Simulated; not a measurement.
# Rb2InNaF6, r2SCAN: a self-consistent calculation at fixed positions

Program: an electronic-structure code (development build), plane waves with its own PAW datasets. The cell is a known structure type with other elements put in, at an estimated volume. It was generated, and needn't be a real material.

## Input

Lengths are in Å, energies in eV and positions fractional. Keys for the starting density, mixing and convergence are left out.

```yaml
crystal:
  lattice:
    - [0.0, 4.446343, 4.446343]
    - [4.446343, 0.0, 4.446343]
    - [4.446343, 4.446343, 0.0]
  atoms:
    - { symbol: Rb, position: [0.25, 0.25, 0.25] }
    - { symbol: Rb, position: [0.75, 0.75, 0.75] }
    - { symbol: In, position: [0.0, 0.0, 0.0] }
    - { symbol: Na, position: [0.5, 0.5, 0.5] }
    - { symbol: F, position: [0.771, 0.229, 0.229] }
    - { symbol: F, position: [0.229, 0.771, 0.229] }
    - { symbol: F, position: [0.229, 0.771, 0.771] }
    - { symbol: F, position: [0.771, 0.229, 0.771] }
    - { symbol: F, position: [0.229, 0.229, 0.771] }
    - { symbol: F, position: [0.771, 0.771, 0.229] }
kpoints:
  mp_grid: { grid: [4, 4, 4], shift: [0.0, 0.0, 0.0] }
magnetization:
  spin_polarized: false
scf:
  occupations: { method: fermi_dirac }
  lower_state_search: "off"
hamiltonian:
  pseudopotentials: { kind: paw }
  xc: r2scan
basis:
  ecutwfc: 500
```

## Result

- Free energy: -18527.4082 eV per cell, -1852.7408 eV per atom (its zero depends on the PAW datasets)
- Energy extrapolated to zero smearing: -18527.4082 eV per cell
- Valence electrons: 82
- k-points at the start of the run: 8
- Spin: not polarised

Electrons near each atom are the smooth valence density's integral over a sphere (radii in Å: Rb 1.40, In 1.40, Na 1.40, F 0.96). The spheres may overlap, only waves up to 11 Å⁻¹ are summed, and the values aren't ionic charges.

| Atom | Electrons |
|---|---|
| Rb 1 | 7.45 |
| Rb 2 | 7.45 |
| In 3 | 11.91 |
| Na 4 | 8.25 |
| F 5 | 6.75 |
| F 6 | 6.75 |
| F 7 | 6.75 |
| F 8 | 6.75 |
| F 9 | 6.75 |
| F 10 | 6.75 |

Long-wave Fourier components of the smooth valence density, as the integral over the cell of the density times exp(-iG·r), in electrons:

| h k l | d, Å | Re | Im |
|---|---|---|---|
| 0 0 1 | 5.134 | 7.60 | 0.00 |
| 0 1 0 | 5.134 | 7.60 | 0.00 |
| 1 0 0 | 5.134 | 7.60 | 0.00 |
| 1 1 1 | 5.134 | 7.60 | 0.00 |
| 0 1 1 | 4.446 | 18.3 | 0.00 |
| 1 0 1 | 4.446 | 18.3 | 0.00 |
| 1 1 0 | 4.446 | 18.3 | 0.00 |
| 0 1 -1 | 3.144 | 12.8 | 0.00 |
| 1 0 -1 | 3.144 | 12.8 | 0.00 |
| 1 1 2 | 3.144 | 12.8 | 0.00 |
| 1 2 1 | 3.144 | 12.8 | 0.00 |
| 1 -1 0 | 3.144 | 12.8 | 0.00 |
| 2 1 1 | 3.144 | 12.8 | 0.00 |
| 0 1 2 | 2.681 | -0.81 | 0.00 |

This state isn't known to be the ground state.
